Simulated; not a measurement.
# Fe2O6La2, PBE: a self-consistent calculation at fixed positions

Program: an electronic-structure code (development build), plane waves with its own PAW datasets. The cell is disordered. It was generated, and needn't be a real material.

## Input

Lengths are in Å, energies in eV and positions fractional. Keys for the starting density, mixing and convergence are left out.

```yaml
crystal:
  lattice:
    - [4.496479, 1.053278, -0.045293]
    - [-0.628187, 5.208911, -0.178962]
    - [-0.799464, -1.662358, 5.012542]
  atoms:
    - { symbol: Fe, position: [0.769846, 0.967598, 0.923011] }
    - { symbol: Fe, position: [0.375775, 0.27056, 0.097037] }
    - { symbol: O, position: [0.000309, 0.466192, 0.202742] }
    - { symbol: O, position: [0.780214, 0.703767, 0.341187] }
    - { symbol: O, position: [0.113344, 0.015928, 0.771233] }
    - { symbol: O, position: [0.807074, 0.267372, 0.27339] }
    - { symbol: O, position: [0.711495, 0.286496, 0.778046] }
    - { symbol: O, position: [0.628008, 0.523283, 0.034263] }
    - { symbol: La, position: [0.13548, 0.518543, 0.68975] }
    - { symbol: La, position: [0.265303, 0.885635, 0.332737] }
kpoints:
  mp_grid: { grid: [4, 4, 4], shift: [0.5, 0.0, 0.5] }
magnetization:
  spin_polarized: false
scf:
  occupations: { method: fermi_dirac }
  lower_state_search: "off"
hamiltonian:
  pseudopotentials: { kind: paw }
  xc: pbe
basis:
  ecutwfc: 420
```

## Result

- Free energy: -24852.3679 eV per cell, -2485.2368 eV per atom (its zero depends on the PAW datasets)
- Energy extrapolated to zero smearing: -24852.1954 eV per cell
- Valence electrons: 90
- k-points at the start of the run: 32
- Spin: not polarised

Electrons near each atom are the smooth valence density's integral over a sphere (radii in Å: Fe 1.40, O 0.95, La 1.40). The spheres may overlap, only waves up to 11 Å⁻¹ are summed, and the values aren't ionic charges.

| Atom | Electrons |
|---|---|
| Fe 1 | 15.89 |
| Fe 2 | 16.19 |
| O 3 | 5.71 |
| O 4 | 5.67 |
| O 5 | 5.63 |
| O 6 | 5.64 |
| O 7 | 5.57 |
| O 8 | 5.65 |
| La 9 | 8.38 |
| La 10 | 8.40 |

Long-wave Fourier components of the smooth valence density, as its integral over the cell times exp(-iG·r), in electrons:

| h k l | d, Å | Re | Im |
|---|---|---|---|
| 0 1 0 | 4.965 | 1.80 | -11.7 |
| 0 0 1 | 4.950 | 22.1 | -6.39 |
| 1 0 0 | 4.495 | 3.01 | 7.50 |
| 0 1 -1 | 4.213 | 7.30 | -21.7 |
| 1 0 -1 | 3.724 | -5.28 | 2.51 |
| 1 1 -1 | 3.450 | 5.32 | 5.30 |
| 1 1 0 | 3.401 | -2.65 | 11.4 |
| 1 -1 0 | 3.267 | 5.04 | -3.67 |
| 0 1 1 | 3.065 | 1.98 | -1.54 |
| 1 0 1 | 3.036 | -12.0 | 11.7 |
| 1 -1 1 | 2.799 | 4.00 | 2.25 |
| 1 -1 -1 | 2.660 | 20.7 | 1.91 |
| 0 2 -1 | 2.557 | 3.78 | -10.1 |
| 0 1 -2 | 2.551 | 17.7 | -12.9 |

This state isn't known to be the ground state.
